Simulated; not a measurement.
# Pd3Zn3Y3, a composed functional: a self-consistent calculation at fixed positions

Program: an electronic-structure code (development build), plane waves with its own PAW datasets. The cell is a known structure type with other elements put in, then strained and with its atoms displaced. It was generated, and needn't be a real material.

## Input

Lengths are in Å, energies in eV and positions fractional. Keys for the starting density, mixing and convergence are left out.

```yaml
crystal:
  lattice:
    - [3.540437, 6.263349, -0.034887]
    - [-3.548412, 6.267953, -0.005321]
    - [-0.014314, -0.011239, 3.224589]
  atoms:
    - { symbol: Pd, position: [0.001097, 0.002184, 0.477385] }
    - { symbol: Zn, position: [0.240817, 0.765679, 0.998981] }
    - { symbol: Zn, position: [0.751429, 0.996728, 0.976236] }
    - { symbol: Zn, position: [0.017784, 0.246185, 0.961915] }
    - { symbol: Pd, position: [0.318059, 0.339875, 0.989462] }
    - { symbol: Pd, position: [0.668901, 0.665681, 0.043548] }
    - { symbol: "Y", position: [0.570543, 0.428054, 0.494137] }
    - { symbol: "Y", position: [0.407905, 0.018706, 0.505871] }
    - { symbol: "Y", position: [0.003092, 0.569649, 0.49614] }
kpoints:
  mp_grid: { grid: [2, 2, 4], shift: [0, 0, 0] }
magnetization:
  spin_polarized: false
scf:
  occupations: { method: fermi_dirac }
hamiltonian:
  pseudopotentials: { kind: paw }
  xc: { preset: r2scan0, exx: 0.129 }
basis:
  ecutwfc: 500
```

## Result

The hybrid ran on the mesh above. Its free energy and density were then corrected to a 3×3×6 mesh, by adding the change that an r2SCAN run showed between the two meshes.

- Free energy: -42511.8527 eV per cell, -4723.5392 eV per atom (its zero depends on the PAW datasets)
- Valence electrons: 123
- k-points at the start of the run: 12
- Spin: not polarised

Electrons near each atom are the smooth valence density's integral over a sphere (radii in Å: Pd 1.40, Zn 1.40, Y 1.40). The spheres may overlap, only waves up to 11 Å⁻¹ are summed, and the values aren't ionic charges.

| Atom | Electrons |
|---|---|
| Pd 1 | 17.81 |
| Zn 2 | 11.79 |
| Zn 3 | 11.64 |
| Zn 4 | 11.79 |
| Pd 5 | 17.92 |
| Pd 6 | 17.74 |
| Y 7 | 9.17 |
| Y 8 | 9.21 |
| Y 9 | 9.30 |

Long-wave Fourier components of the smooth valence density, as its integral over the cell times exp(-iG·r), in electrons:

| h k l | d, Å | Re | Im |
|---|---|---|---|
| 1 1 0 | 6.266 | 1.80 | -1.11 |
| 0 1 0 | 6.173 | 4.30 | -0.91 |
| 1 0 0 | 6.166 | 6.51 | -3.14 |
| 1 2 0 | 3.601 | 23.7 | 8.93 |
| 2 1 0 | 3.597 | 20.4 | -6.05 |
| 1 -1 0 | 3.544 | 25.1 | 7.16 |
| 0 0 1 | 3.224 | 20.9 | -0.96 |
| 2 2 0 | 3.133 | 5.02 | -0.26 |
| 0 2 0 | 3.087 | 4.68 | 0.50 |
| 2 0 0 | 3.083 | 0.08 | -3.52 |
| 1 1 -1 | 2.875 | -9.02 | 0.93 |
| 1 0 -1 | 2.870 | -11.5 | -2.41 |
| 0 1 1 | 2.863 | -4.37 | 2.30 |
| 1 1 1 | 2.859 | -13.8 | -0.75 |

This state isn't known to be the ground state.
